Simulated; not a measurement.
# O12Fe4Si4, PBE +U: a self-consistent calculation at fixed positions

Program: an electronic-structure code (development build), plane waves with its own PAW datasets. The cell is a known structure type with other elements put in, at an estimated volume. It was generated, and needn't be a real material.

## Input

Lengths are in Å, energies in eV and positions fractional. Keys for the starting density, mixing and convergence are left out.

```yaml
crystal:
  lattice:
    - [0.0, 7.83308186, 0.0]
    - [4.52243782, 0.0, 0.0]
    - [0.0, -2.61102696, 4.27569132]
  atoms:
    - { symbol: O, position: [0.2579, 0.3042, 0.7248] }
    - { symbol: O, position: [0.7579, 0.8042, 0.7248] }
    - { symbol: O, position: [0.38555, 0.82345, 0.7248] }
    - { symbol: O, position: [0.88555, 0.32345, 0.7248] }
    - { symbol: O, position: [0.08135, 0.87235, 0.7248] }
    - { symbol: O, position: [0.58135, 0.37235, 0.7248] }
    - { symbol: O, position: [0.2421, 0.1958, 0.2752] }
    - { symbol: O, position: [0.7421, 0.6958, 0.2752] }
    - { symbol: O, position: [0.11445, 0.67655, 0.2752] }
    - { symbol: O, position: [0.61445, 0.17655, 0.2752] }
    - { symbol: O, position: [0.41865, 0.62765, 0.2752] }
    - { symbol: O, position: [0.91865, 0.12765, 0.2752] }
    - { symbol: Fe, position: [0.3586, 0.0, 0.0758] }
    - { symbol: Fe, position: [0.8586, 0.5, 0.0758] }
    - { symbol: Fe, position: [0.1414, 0.5, 0.9242] }
    - { symbol: Fe, position: [0.6414, 0.0, 0.9242] }
    - { symbol: Si, position: [0.157, 0.0, 0.471] }
    - { symbol: Si, position: [0.657, 0.5, 0.471] }
    - { symbol: Si, position: [0.343, 0.5, 0.529] }
    - { symbol: Si, position: [0.843, 0.0, 0.529] }
kpoints:
  mp_grid: { grid: [3, 4, 4], shift: [0.5, 0.5, 0.5] }
magnetization:
  spin_polarized: true
scf:
  occupations: { method: fermi_dirac }
hamiltonian:
  pseudopotentials: { kind: paw }
  xc: pbe
  hubbard:
    projectors: all-electron-ortho-atomic
    sites: [{ species: Fe, l: d, u: 3.86, j: 0.96 }]
basis:
  ecutwfc: 420
```

## Result

- Free energy: -27273.8085 eV per cell, -1363.6904 eV per atom (its zero depends on the PAW datasets)
- Energy extrapolated to zero smearing: -27273.8085 eV per cell
- Valence electrons: 152
- k-points at the start of the run: 24 (the crystal's symmetry wasn't imposed)
- Spin: collinear
- Total spin moment of the cell: about 0.0 μB

Electrons near each atom are the smooth valence density's integral over a sphere (radii in Å: O 0.95, Fe 1.40, Si 1.40). The spheres may overlap, only waves up to 11 Å⁻¹ are summed, and the values aren't ionic charges. The spin moments are the program's own, from other spheres that don't overlap.

| Atom | Electrons | Spin moment, μB |
|---|---|---|
| O 1 | 6.05 | 0.02 |
| O 2 | 6.05 | 0.02 |
| O 3 | 6.05 | 0.01 |
| O 4 | 6.05 | 0.01 |
| O 5 | 6.05 | -0.01 |
| O 6 | 6.05 | -0.01 |
| O 7 | 6.05 | -0.02 |
| O 8 | 6.05 | -0.02 |
| O 9 | 6.05 | -0.01 |
| O 10 | 6.05 | -0.01 |
| O 11 | 6.05 | 0.01 |
| O 12 | 6.05 | 0.01 |
| Fe 13 | 16.77 | 0.00 |
| Fe 14 | 16.77 | 0.00 |
| Fe 15 | 16.77 | 0.00 |
| Fe 16 | 16.77 | 0.00 |
| Si 17 | 7.71 | 0.00 |
| Si 18 | 7.71 | 0.00 |
| Si 19 | 7.71 | 0.00 |
| Si 20 | 7.71 | 0.00 |

Long-wave Fourier components of the smooth valence density, as the integral over the cell of the density times exp(-iG·r), in electrons:

| h k l | d, Å | Re | Im |
|---|---|---|---|
| 0 0 1 | 4.276 | 29.4 | 0.00 |
| 1 1 0 | 3.746 | -22.6 | 0.00 |
| 1 -1 0 | 3.746 | -22.6 | 0.00 |
| 2 0 -1 | 3.746 | -22.6 | 0.00 |
| 1 1 -1 | 3.343 | -18.3 | 0.00 |
| 1 -1 -1 | 3.343 | -18.3 | 0.00 |
| 2 0 0 | 3.343 | -18.3 | 0.00 |
| 1 1 1 | 2.481 | -34.6 | 0.00 |
| 1 -1 1 | 2.481 | -34.5 | 0.00 |
| 2 0 -2 | 2.481 | -34.6 | 0.00 |
| 0 2 0 | 2.261 | 18.7 | 0.00 |
| 3 1 -1 | 2.261 | 18.8 | 0.00 |
| 3 -1 -1 | 2.261 | 18.7 | 0.00 |
| 1 1 -2 | 2.146 | 7.44 | 0.00 |

This state isn't known to be the ground state.
